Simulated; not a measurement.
# F6KRb2Bi, a composed functional: a self-consistent calculation at fixed positions

Program: an electronic-structure code (development build), plane waves with its own PAW datasets. The cell is a slab in vacuum. It was generated, and needn't be a real material.

## Input

Lengths are in Å, energies in eV and positions fractional. Keys for the starting density, mixing and convergence are left out.

```yaml
crystal:
  lattice:
    - [6.54053, 0.0, 0.0]
    - [3.350709, 5.68143, 0.0]
    - [0.0, 0.0, 21.21914743]
  atoms:
    - { symbol: F, position: [0.297113, 0.784033, 0.40613424] }
    - { symbol: F, position: [0.466235, 0.443507, 0.54189871] }
    - { symbol: F, position: [0.996393, 0.442263, 0.53585118] }
    - { symbol: F, position: [0.809818, 0.793681, 0.4005816] }
    - { symbol: F, position: [0.825951, 0.270619, 0.40794824] }
    - { symbol: F, position: [0.473739, 0.957374, 0.54038575] }
    - { symbol: K, position: [0.633201, 0.612043, 0.46778712] }
    - { symbol: Rb, position: [0.304999, 0.293374, 0.40671318] }
    - { symbol: Rb, position: [0.995446, 0.930946, 0.53584432] }
    - { symbol: Bi, position: [0.311148, 0.276009, 0.5994184] }
kpoints:
  mp_grid: { grid: [3, 3, 1], shift: [0.5, 0.5, 0.0] }
magnetization:
  spin_polarized: false
scf:
  occupations: { method: fermi_dirac }
  lower_state_search: "off"
hamiltonian:
  pseudopotentials: { kind: paw }
  xc: { exchange: r2scan, correlation: pbesol }
efield:
  axis: 3
  dipole_correction: true
basis:
  ecutwfc: 500
```

## Result

- Free energy: -25410.0117 eV per cell, -2541.0012 eV per atom (its zero depends on the PAW datasets)
- Energy extrapolated to zero smearing: -25409.8167 eV per cell
- Valence electrons: 84
- k-points at the start of the run: 5
- Spin: not polarised

Electrons near each atom are the smooth valence density's integral over a sphere (radii in Å: F 0.96, K 1.40, Rb 1.40, Bi 1.40). The spheres may overlap, only waves up to 11 Å⁻¹ are summed, and the values aren't ionic charges.

| Atom | Electrons |
|---|---|
| F 1 | 6.61 |
| F 2 | 6.69 |
| F 3 | 6.68 |
| F 4 | 6.58 |
| F 5 | 6.61 |
| F 6 | 6.68 |
| K 7 | 8.00 |
| Rb 8 | 7.43 |
| Rb 9 | 7.43 |
| Bi 10 | 12.58 |

Long-wave Fourier components of the smooth valence density, as its integral over the cell times exp(-iG·r), in electrons:

| h k l | d, Å | Re | Im |
|---|---|---|---|
| 0 0 1 | 21.219 | -74.2 | -3.06 |
| 0 0 2 | 10.610 | 48.7 | 3.98 |
| 0 0 3 | 7.073 | -17.5 | -1.33 |
| 1 1 0 | 5.703 | -9.83 | 1.00 |
| 0 1 0 | 5.681 | -6.82 | -7.16 |
| 1 0 0 | 5.634 | -7.59 | -8.09 |
| 1 1 1 | 5.508 | 3.05 | -5.85 |
| 1 1 -1 | 5.508 | 12.6 | 6.55 |
| 0 1 1 | 5.488 | 14.5 | 4.61 |
| 0 1 -1 | 5.488 | -1.64 | 5.59 |
| 1 0 1 | 5.445 | 14.6 | 3.22 |
| 1 0 -1 | 5.445 | -1.03 | 8.79 |
| 0 0 4 | 5.305 | -8.78 | -5.01 |
| 1 1 2 | 5.023 | 5.28 | 6.41 |

This state isn't known to be the ground state.
